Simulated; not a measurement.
# IrF6Cs, PBE: a self-consistent calculation at fixed positions

Program: an electronic-structure code (development build), plane waves with its own PAW datasets. The cell is a known structure type with other elements put in, then strained and with its atoms displaced. It was generated, and needn't be a real material.

## Input

Lengths are in Å, energies in eV and positions fractional. Keys for the starting density, mixing and convergence are left out.

```yaml
crystal:
  lattice:
    - [3.865759, 2.210765, 2.467296]
    - [-3.858921, 2.174665, 2.488632]
    - [-0.027845, -4.35808, 2.453917]
  atoms:
    - { symbol: Ir, position: [0.999523, 0.016106, 0.010135] }
    - { symbol: F, position: [0.231571, 0.311742, 0.939929] }
    - { symbol: F, position: [0.927778, 0.235085, 0.33559] }
    - { symbol: F, position: [0.307475, 0.938154, 0.22841] }
    - { symbol: F, position: [0.75633, 0.677023, 0.07495] }
    - { symbol: F, position: [0.074192, 0.758203, 0.663078] }
    - { symbol: F, position: [0.692105, 0.085547, 0.769886] }
    - { symbol: Cs, position: [0.503906, 0.518587, 0.509819] }
kpoints:
  mp_grid: { grid: [4, 4, 4], shift: [0.0, 0.0, 0.5] }
magnetization:
  spin_polarized: false
scf:
  occupations: { method: fermi_dirac }
  lower_state_search: "off"
hamiltonian:
  pseudopotentials: { kind: paw }
  xc: pbe
basis:
  ecutwfc: 420
```

## Result

- Free energy: -22454.0406 eV per cell, -2806.7551 eV per atom (its zero depends on the PAW datasets)
- Energy extrapolated to zero smearing: -22453.8639 eV per cell
- Valence electrons: 68
- k-points at the start of the run: 32
- Spin: not polarised

Electrons near each atom are the smooth valence density's integral over a sphere (radii in Å: Ir 1.40, F 0.96, Cs 1.40). The spheres may overlap, only waves up to 11 Å⁻¹ are summed, and the values aren't ionic charges.

| Atom | Electrons |
|---|---|
| Ir 1 | 16.25 |
| F 2 | 6.70 |
| F 3 | 6.64 |
| F 4 | 6.68 |
| F 5 | 6.63 |
| F 6 | 6.60 |
| F 7 | 6.66 |
| Cs 8 | 6.74 |

Long-wave Fourier components of the smooth valence density, as its integral over the cell times exp(-iG·r), in electrons:

| h k l | d, Å | Re | Im |
|---|---|---|---|
| 0 1 0 | 4.961 | 14.5 | -1.60 |
| 1 0 0 | 4.959 | 15.5 | 0.17 |
| 0 0 1 | 4.890 | 14.1 | -1.02 |
| 1 -1 0 | 3.862 | 13.3 | 1.06 |
| 1 0 -1 | 3.817 | 12.3 | 0.67 |
| 0 1 -1 | 3.786 | 12.9 | -0.93 |
| 0 1 1 | 3.242 | 9.76 | -2.98 |
| 1 1 0 | 3.235 | 9.93 | -2.25 |
| 1 0 1 | 3.222 | 7.22 | -0.98 |
| 1 -1 -1 | 3.047 | 17.1 | 2.38 |
| 1 -1 1 | 3.015 | 15.5 | -0.94 |
| 1 1 -1 | 3.004 | 14.8 | -1.87 |
| 0 2 0 | 2.480 | -0.69 | -3.73 |
| 2 0 0 | 2.480 | -1.18 | -0.86 |

This state isn't known to be the ground state.
